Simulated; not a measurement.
# In4Se8Cd2, r2SCAN: a self-consistent calculation at fixed positions

Program: an electronic-structure code (development build), plane waves with its own PAW datasets. The cell is a known structure type with other elements put in, then strained and with its atoms displaced. It was generated, and needn't be a real material.

## Input

Lengths are in Å, energies in eV and positions fractional. Keys for the starting density, mixing and convergence are left out.

```yaml
crystal:
  lattice:
    - [-0.00304, 5.634157, 5.637748]
    - [5.627894, 0.000709, 5.633999]
    - [5.627887, 5.630401, 0.000716]
  atoms:
    - { symbol: In, position: [0.652167, 0.608996, 0.608328] }
    - { symbol: In, position: [0.130963, 0.625116, 0.643673] }
    - { symbol: In, position: [0.620016, 0.63238, 0.131163] }
    - { symbol: In, position: [0.651897, 0.128612, 0.596667] }
    - { symbol: Se, position: [0.412349, 0.382804, 0.390835] }
    - { symbol: Se, position: [0.428371, 0.831334, 0.853642] }
    - { symbol: Se, position: [0.37676, 0.407713, 0.823548] }
    - { symbol: Se, position: [0.87132, 0.414581, 0.869746] }
    - { symbol: Se, position: [0.782234, 0.423468, 0.410667] }
    - { symbol: Se, position: [0.842809, 0.8459, 0.870949] }
    - { symbol: Se, position: [0.362959, 0.848961, 0.424132] }
    - { symbol: Se, position: [0.870104, 0.865106, 0.407474] }
    - { symbol: Cd, position: [0.987376, 0.011699, 0.002223] }
    - { symbol: Cd, position: [0.250403, 0.245645, 0.246938] }
kpoints:
  mp_grid: { grid: [3, 3, 3], shift: [0.0, 0.0, 0.0] }
magnetization:
  spin_polarized: false
scf:
  occupations: { method: gaussian, width: 0.1183 }
  lower_state_search: "off"
hamiltonian:
  pseudopotentials: { kind: paw }
  xc: r2scan
basis:
  ecutwfc: 500
```

## Result

- Free energy: -82814.4593 eV per cell, -5915.3185 eV per atom (its zero depends on the PAW datasets)
- Energy extrapolated to zero smearing: -82814.4593 eV per cell
- Valence electrons: 220
- k-points at the start of the run: 14
- Spin: not polarised

Electrons near each atom are the smooth valence density's integral over a sphere (radii in Å: In 1.40, Se 1.40, Cd 1.40). The spheres may overlap, only waves up to 11 Å⁻¹ are summed, and the values aren't ionic charges.

| Atom | Electrons |
|---|---|
| In 1 | 11.72 |
| In 2 | 11.60 |
| In 3 | 11.57 |
| In 4 | 11.53 |
| Se 5 | 15.18 |
| Se 6 | 15.08 |
| Se 7 | 15.23 |
| Se 8 | 15.15 |
| Se 9 | 15.49 |
| Se 10 | 15.21 |
| Se 11 | 15.17 |
| Se 12 | 15.16 |
| Cd 13 | 18.62 |
| Cd 14 | 18.57 |

Long-wave Fourier components of the smooth valence density, as the integral over the cell of the density times exp(-iG·r), in electrons:

| h k l | d, Å | Re | Im |
|---|---|---|---|
| 1 0 0 | 6.508 | -10.1 | 13.4 |
| 1 1 1 | 6.503 | -11.8 | -7.13 |
| 0 1 0 | 6.502 | -12.8 | 11.4 |
| 0 0 1 | 6.502 | -12.2 | 10.0 |
| 1 1 0 | 5.636 | 5.15 | -1.18 |
| 1 0 1 | 5.632 | 9.09 | 1.27 |
| 0 1 1 | 5.629 | -4.63 | -5.09 |
| 2 1 1 | 3.985 | 38.6 | -3.14 |
| 1 0 -1 | 3.984 | 35.4 | -2.94 |
| 1 -1 0 | 3.983 | 37.8 | -3.07 |
| 0 1 -1 | 3.982 | 35.0 | 6.35 |
| 1 2 1 | 3.982 | 34.4 | -1.67 |
| 1 1 2 | 3.980 | 33.8 | -7.82 |
| 2 1 0 | 3.399 | 17.5 | 23.5 |

This state isn't known to be the ground state.
